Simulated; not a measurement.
# Ba2PdO3, PBE: a self-consistent calculation at fixed positions

Program: an electronic-structure code (development build), plane waves with its own PAW datasets. The cell matches entry 1000071 of the Crystallography Open Database, at 0.971 times its volume per atom.

## Input

Lengths are in Å, energies in eV and positions fractional. Keys for the starting density, mixing and convergence are left out.

```yaml
crystal:
  lattice:
    - [0.0, 0.0, 3.799239]
    - [0.0, -4.04069, 0.0]
    - [6.603261, 2.020345, -1.89962]
  atoms:
    - { symbol: Ba, position: [0.3539, 0.3539, 0.7078] }
    - { symbol: Ba, position: [0.6461, 0.6461, 0.2922] }
    - { symbol: Pd, position: [0.0, 0.0, 0.0] }
    - { symbol: O, position: [0.0, 0.5, 0.0] }
    - { symbol: O, position: [0.1519, 0.1519, 0.3038] }
    - { symbol: O, position: [0.8481, 0.8481, 0.6962] }
kpoints:
  mp_grid: { grid: [5, 5, 3], shift: [0.0, 0.5, 0.0] }
magnetization:
  spin_polarized: false
scf:
  occupations: { method: fermi_dirac }
  lower_state_search: "off"
hamiltonian:
  pseudopotentials: { kind: paw }
  xc: pbe
basis:
  ecutwfc: 420
```

## Result

- Free energy: -20578.5140 eV per cell, -3429.7523 eV per atom (its zero depends on the PAW datasets)
- Energy extrapolated to zero smearing: -20578.5080 eV per cell
- Valence electrons: 56
- k-points at the start of the run: 38
- Spin: not polarised

Electrons near each atom are the smooth valence density's integral over a sphere (radii in Å: Ba 1.40, Pd 1.40, O 0.95). The spheres may overlap, only waves up to 11 Å⁻¹ are summed, and the values aren't ionic charges.

| Atom | Electrons |
|---|---|
| Ba 1 | 7.45 |
| Ba 2 | 7.45 |
| Pd 3 | 17.68 |
| O 4 | 5.69 |
| O 5 | 5.64 |
| O 6 | 5.64 |

Long-wave Fourier components of the smooth valence density, as its integral over the cell times exp(-iG·r), in electrons:

| h k l | d, Å | Re | Im |
|---|---|---|---|
| 0 0 1 | 6.603 | 14.1 | 0.00 |
| 0 1 0 | 3.864 | 8.28 | 0.00 |
| 0 1 -1 | 3.864 | 8.28 | 0.00 |
| 1 0 0 | 3.651 | 18.2 | 0.00 |
| 1 0 -1 | 3.651 | 18.2 | 0.00 |
| 0 0 2 | 3.302 | 2.53 | 0.00 |
| 0 1 1 | 2.977 | 4.64 | 0.00 |
| 0 1 -2 | 2.977 | 4.64 | 0.00 |
| 1 0 1 | 2.876 | 12.9 | 0.00 |
| 1 0 -2 | 2.876 | 12.9 | 0.00 |
| 1 1 -1 | 2.768 | 21.0 | 0.00 |
| 1 -1 0 | 2.768 | 21.0 | 0.00 |
| 1 -1 -1 | 2.553 | 1.99 | 0.00 |
| 1 1 0 | 2.553 | 1.99 | 0.00 |

This state isn't known to be the ground state.
